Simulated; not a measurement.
# O2SeNd2, r2SCAN +U: a self-consistent calculation at fixed positions

Program: an electronic-structure code (development build), plane waves with its own PAW datasets. The cell matches entry 2310833 of the Crystallography Open Database, at 0.971 times its volume per atom.

## Input

Lengths are in Å, energies in eV and positions fractional. Keys for the starting density, mixing and convergence are left out.

```yaml
crystal:
  lattice:
    - [1.968034, 3.408735, 0.0]
    - [-1.968034, 3.408735, 0.0]
    - [0.0, 0.0, 6.916589]
  atoms:
    - { symbol: O, position: [0.3333, 0.3334, 0.62], spin: 0.0 }
    - { symbol: O, position: [0.6667, 0.6666, 0.38], spin: 0.0 }
    - { symbol: Se, position: [0.0, 0.0, 0.0], spin: 0.0 }
    - { symbol: Nd, position: [0.3333, 0.3334, 0.29], spin: 2.1 }
    - { symbol: Nd, position: [0.6667, 0.6666, 0.71], spin: -2.1 }
  symmetry: { detect: false, time_reversal: true }
kpoints:
  mp_grid: { grid: [5, 5, 3], shift: [0.0, 0.0, 0.0] }
magnetization:
  spin_polarized: true
scf:
  occupations: { method: cold, width: 0.2006 }
hamiltonian:
  pseudopotentials: { kind: paw }
  xc: r2scan
  hubbard:
    projectors: all-electron-ortho-atomic
    sites: [{ species: Nd, l: f, u_eff: 7.04 }]
    double_counting: amf
basis:
  ecutwfc: 500
```

## Result

- Free energy: -21330.1309 eV per cell, -4266.0262 eV per atom (its zero depends on the PAW datasets)
- Energy extrapolated to zero smearing: -21330.1309 eV per cell
- Valence electrons: 56
- k-points at the start of the run: 38
- Spin: collinear
- Total spin moment of the cell: about 0.0 μB

Electrons near each atom are the smooth valence density's integral over a sphere (radii in Å: O 0.95, Se 1.40, Nd 1.40). The spheres may overlap, only waves up to 11 Å⁻¹ are summed, and the values aren't ionic charges. The spin moments are the program's own, from other spheres that don't overlap.

| Atom | Electrons | Spin moment, μB |
|---|---|---|
| O 1 | 5.75 | 0.00 |
| O 2 | 5.75 | 0.00 |
| Se 3 | 15.22 | 0.00 |
| Nd 4 | 11.55 | 0.94 |
| Nd 5 | 11.55 | -0.94 |

Long-wave Fourier components of the smooth valence density, as its integral over the cell times exp(-iG·r), in electrons:

| h k l | d, Å | Re | Im |
|---|---|---|---|
| 0 0 1 | 6.917 | 0.64 | 0.00 |
| 0 0 2 | 3.458 | -0.81 | 0.00 |
| 1 1 0 | 3.409 | -0.70 | 0.00 |
| 1 0 0 | 3.409 | -0.70 | 0.00 |
| 0 1 0 | 3.409 | -0.72 | 0.00 |
| 1 1 1 | 3.058 | 21.9 | 0.01 |
| 1 1 -1 | 3.058 | 10.5 | 0.00 |
| 0 1 1 | 3.058 | 10.5 | 0.00 |
| 0 1 -1 | 3.058 | 21.9 | 0.00 |
| 1 0 1 | 3.058 | 10.5 | 0.00 |
| 1 0 -1 | 3.058 | 21.9 | 0.01 |
| 1 1 2 | 2.428 | 15.9 | -0.01 |
| 1 1 -2 | 2.428 | 10.6 | 0.01 |
| 1 0 2 | 2.428 | 10.6 | 0.01 |

This state isn't known to be the ground state. An open f shell has many self-consistent states, and a run often ends in a higher one.
